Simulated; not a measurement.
# EuCl2, r2SCAN +U with spin-orbit coupling: a self-consistent calculation at fixed positions

Program: an electronic-structure code (development build), plane waves with its own PAW datasets. The cell is a known structure type with other elements put in, at an estimated volume. It was generated, and needn't be a real material.

## Input

Lengths are in Å, energies in eV and positions fractional. Keys for the starting density, mixing and convergence are left out.

```yaml
crystal:
  lattice:
    - [0.0, 3.4201884, 3.4201884]
    - [3.4201884, 0.0, 3.4201884]
    - [3.4201884, 3.4201884, 0.0]
  atoms:
    - { symbol: Eu, position: [0.0, 0.0, 0.0] }
    - { symbol: Cl, position: [0.25, 0.25, 0.25] }
    - { symbol: Cl, position: [0.75, 0.75, 0.75] }
kpoints:
  mp_grid: { grid: [5, 5, 5], shift: [0.0, 0.0, 0.0] }
magnetization:
  noncollinear: true
  spin_orbit: true
scf:
  occupations: { method: gaussian, width: 0.0341 }
hamiltonian:
  pseudopotentials: { kind: paw_fr }
  xc: r2scan
  hubbard:
    projectors: all-electron-ortho-atomic
    sites: [{ species: Eu, l: f, u: 5.62, j: 0.39 }]
basis:
  ecutwfc: 500
```

## Result

- Free energy: -10928.1437 eV per cell, -3642.7146 eV per atom (its zero depends on the PAW datasets)
- Energy extrapolated to zero smearing: -10928.1378 eV per cell
- Valence electrons: 31
- k-points at the start of the run: 63 (the crystal's symmetry wasn't imposed)
- Spin: spinor wavefunctions, with every site's spin moment under 0.01 μB

Electrons near each atom are the smooth valence density's integral over a sphere (radii in Å: Eu 1.40, Cl 1.28). The spheres may overlap, only waves up to 11 Å⁻¹ are summed, and the values aren't ionic charges.

| Atom | Electrons |
|---|---|
| Eu 1 | 14.73 |
| Cl 2 | 6.29 |
| Cl 3 | 6.29 |

Eigenvalues of the Hubbard occupation matrices (spin and orbital together):

- Eu 1 4f: 0.00 0.00 0.00 0.00 0.01 0.01 0.42 0.42 1.00 1.00 1.00 1.00 1.00 1.00

Long-wave Fourier components of the smooth valence density, as the integral over the cell of the density times exp(-iG·r), in electrons:

| h k l | d, Å | Re | Im |
|---|---|---|---|
| 0 0 1 | 3.949 | 11.8 | 0.00 |
| 0 1 0 | 3.949 | 11.8 | 0.00 |
| 1 0 0 | 3.949 | 11.8 | 0.00 |
| 1 1 1 | 3.949 | 11.8 | 0.00 |
| 0 1 1 | 3.420 | 2.42 | 0.00 |
| 1 0 1 | 3.420 | 2.42 | 0.00 |
| 1 1 0 | 3.420 | 2.42 | 0.00 |
| 1 -1 0 | 2.418 | 12.7 | 0.00 |
| 0 1 -1 | 2.418 | 12.7 | 0.00 |
| 1 0 -1 | 2.418 | 12.7 | 0.00 |
| 1 1 2 | 2.418 | 12.7 | 0.00 |
| 1 2 1 | 2.418 | 12.7 | 0.00 |
| 2 1 1 | 2.418 | 12.7 | 0.00 |
| 1 -1 1 | 2.062 | 6.34 | 0.00 |

A later search on this cell and these settings reached a lower state, so the state above isn't the ground state.
